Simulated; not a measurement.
# Pr2S2I, PBE: a self-consistent calculation at fixed positions

Program: an electronic-structure code (development build), plane waves with its own PAW datasets. The cell is a crystal's, with a point defect. It was generated, and needn't be a real material.

## Input

Lengths are in Å, energies in eV and positions fractional. Keys for the starting density, mixing and convergence are left out.

```yaml
crystal:
  lattice:
    - [4.311296, 0.033649, 0.006337]
    - [0.033649, 4.300021, 0.012309]
    - [0.01421, 0.0276, 9.695682]
  atoms:
    - { symbol: Pr, position: [0.999545, 0.50079, 0.134124] }
    - { symbol: Pr, position: [0.497411, 0.991565, 0.871322] }
    - { symbol: S, position: [0.989726, 0.011255, 0.001461] }
    - { symbol: S, position: [0.504888, 0.489934, 0.997402] }
    - { symbol: I, position: [0.996572, 0.499395, 0.677244] }
kpoints:
  mp_grid: { grid: [4, 4, 2], shift: [0.5, 0.0, 0.5] }
magnetization:
  spin_polarized: false
scf:
  occupations: { method: fermi_dirac }
  lower_state_search: "off"
hamiltonian:
  pseudopotentials: { kind: paw }
  xc: pbe
basis:
  ecutwfc: 420
```

## Result

- Free energy: -23190.7989 eV per cell, -4638.1598 eV per atom (its zero depends on the PAW datasets)
- Energy extrapolated to zero smearing: -23190.3811 eV per cell
- Valence electrons: 55
- k-points at the start of the run: 16
- Spin: not polarised

Electrons near each atom are the smooth valence density's integral over a sphere (radii in Å: Pr 1.40, S 1.32, I 1.40). The spheres may overlap, only waves up to 11 Å⁻¹ are summed, and the values aren't ionic charges.

| Atom | Electrons |
|---|---|
| Pr 1 | 10.78 |
| Pr 2 | 10.79 |
| S 3 | 5.82 |
| S 4 | 5.82 |
| I 5 | 15.10 |

Long-wave Fourier components of the smooth valence density, as its integral over the cell times exp(-iG·r), in electrons:

| h k l | d, Å | Re | Im |
|---|---|---|---|
| 0 0 1 | 9.695 | 20.1 | 14.3 |
| 0 0 2 | 4.848 | -0.51 | -10.9 |
| 1 0 0 | 4.311 | 12.9 | 0.55 |
| 0 1 0 | 4.300 | -12.9 | -0.10 |
| 1 0 1 | 3.943 | -5.78 | -0.01 |
| 0 1 1 | 3.939 | 5.41 | -0.21 |
| 1 0 -1 | 3.935 | -5.50 | 0.34 |
| 0 1 -1 | 3.922 | 5.83 | -0.11 |
| 0 0 3 | 3.232 | 6.61 | -1.67 |
| 1 0 2 | 3.226 | -6.69 | -21.0 |
| 0 1 2 | 3.226 | 6.66 | 20.5 |
| 1 0 -2 | 3.217 | -7.28 | 21.3 |
| 0 1 -2 | 3.208 | 7.29 | -21.1 |
| 1 1 0 | 3.068 | -16.3 | -0.58 |

This state isn't known to be the ground state.
